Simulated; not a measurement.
# Na3Pd7Si4, PBEsol: a self-consistent calculation at fixed positions

Program: an electronic-structure code (development build), plane waves with its own PAW datasets. The cell is a known structure type with other elements put in, at an estimated volume. It was generated, and needn't be a real material.

## Input

Lengths are in Å, energies in eV and positions fractional. Keys for the starting density, mixing and convergence are left out.

```yaml
crystal:
  lattice:
    - [0.0, 3.877784, 0.0]
    - [7.441389, -1.938892, 0.0]
    - [-2.109674, 1.938892, -7.376313]
  atoms:
    - { symbol: Na, position: [0.68046, 0.67724, 0.31632] }
    - { symbol: Na, position: [0.31954, 0.32276, 0.68368] }
    - { symbol: Na, position: [0.0, 0.0, 0.0] }
    - { symbol: Pd, position: [0.50957, 0.28296, 0.26382] }
    - { symbol: Pd, position: [0.49043, 0.71704, 0.73618] }
    - { symbol: Pd, position: [0.30562, 0.9714, 0.36016] }
    - { symbol: Pd, position: [0.69438, 0.0286, 0.63984] }
    - { symbol: Pd, position: [0.1664, 0.42037, 0.08757] }
    - { symbol: Pd, position: [0.8336, 0.57963, 0.91243] }
    - { symbol: Pd, position: [0.0, 0.5, 0.5] }
    - { symbol: Si, position: [0.34016, 0.74452, 0.0642] }
    - { symbol: Si, position: [0.65984, 0.25548, 0.9358] }
    - { symbol: Si, position: [0.10537, 0.81874, 0.608] }
    - { symbol: Si, position: [0.89463, 0.18126, 0.392] }
kpoints:
  mp_grid: { grid: [5, 3, 3], shift: [0.5, 0.5, 0.5] }
magnetization:
  spin_polarized: false
scf:
  occupations: { method: fermi_dirac }
  lower_state_search: "off"
hamiltonian:
  pseudopotentials: { kind: paw }
  xc: pbesol
basis:
  ecutwfc: 420
```

## Result

- Free energy: -55266.5187 eV per cell, -3947.6085 eV per atom (its zero depends on the PAW datasets)
- Energy extrapolated to zero smearing: -55266.4403 eV per cell
- Valence electrons: 169
- k-points at the start of the run: 23
- Spin: not polarised

Electrons near each atom are the smooth valence density's integral over a sphere (radii in Å: Na 1.40, Pd 1.40, Si 1.40). The spheres may overlap, only waves up to 11 Å⁻¹ are summed, and the values aren't ionic charges.

| Atom | Electrons |
|---|---|
| Na 1 | 8.60 |
| Na 2 | 8.60 |
| Na 3 | 8.49 |
| Pd 4 | 17.60 |
| Pd 5 | 17.60 |
| Pd 6 | 17.59 |
| Pd 7 | 17.59 |
| Pd 8 | 17.53 |
| Pd 9 | 17.53 |
| Pd 10 | 17.54 |
| Si 11 | 3.61 |
| Si 12 | 3.61 |
| Si 13 | 3.88 |
| Si 14 | 3.88 |

Long-wave Fourier components of the smooth valence density, as its integral over the cell times exp(-iG·r), in electrons:

| h k l | d, Å | Re | Im |
|---|---|---|---|
| 0 0 1 | 7.376 | -9.93 | 0.00 |
| 0 1 0 | 7.154 | -16.5 | 0.00 |
| 0 1 -1 | 6.031 | 4.05 | 0.00 |
| 0 1 1 | 4.548 | -36.7 | 0.00 |
| 0 1 -2 | 3.721 | 3.85 | 0.00 |
| 1 0 0 | 3.692 | -7.15 | 0.00 |
| 1 -1 1 | 3.692 | -7.15 | 0.00 |
| 0 0 2 | 3.688 | -5.25 | 0.00 |
| 0 2 -1 | 3.635 | -22.8 | 0.00 |
| 0 2 0 | 3.577 | 21.0 | 0.00 |
| 1 -1 0 | 3.567 | -5.13 | 0.00 |
| 1 0 1 | 3.567 | -5.13 | 0.00 |
| 1 0 -1 | 3.087 | 27.3 | 0.00 |
| 1 -1 2 | 3.087 | 27.3 | 0.00 |

This state isn't known to be the ground state.
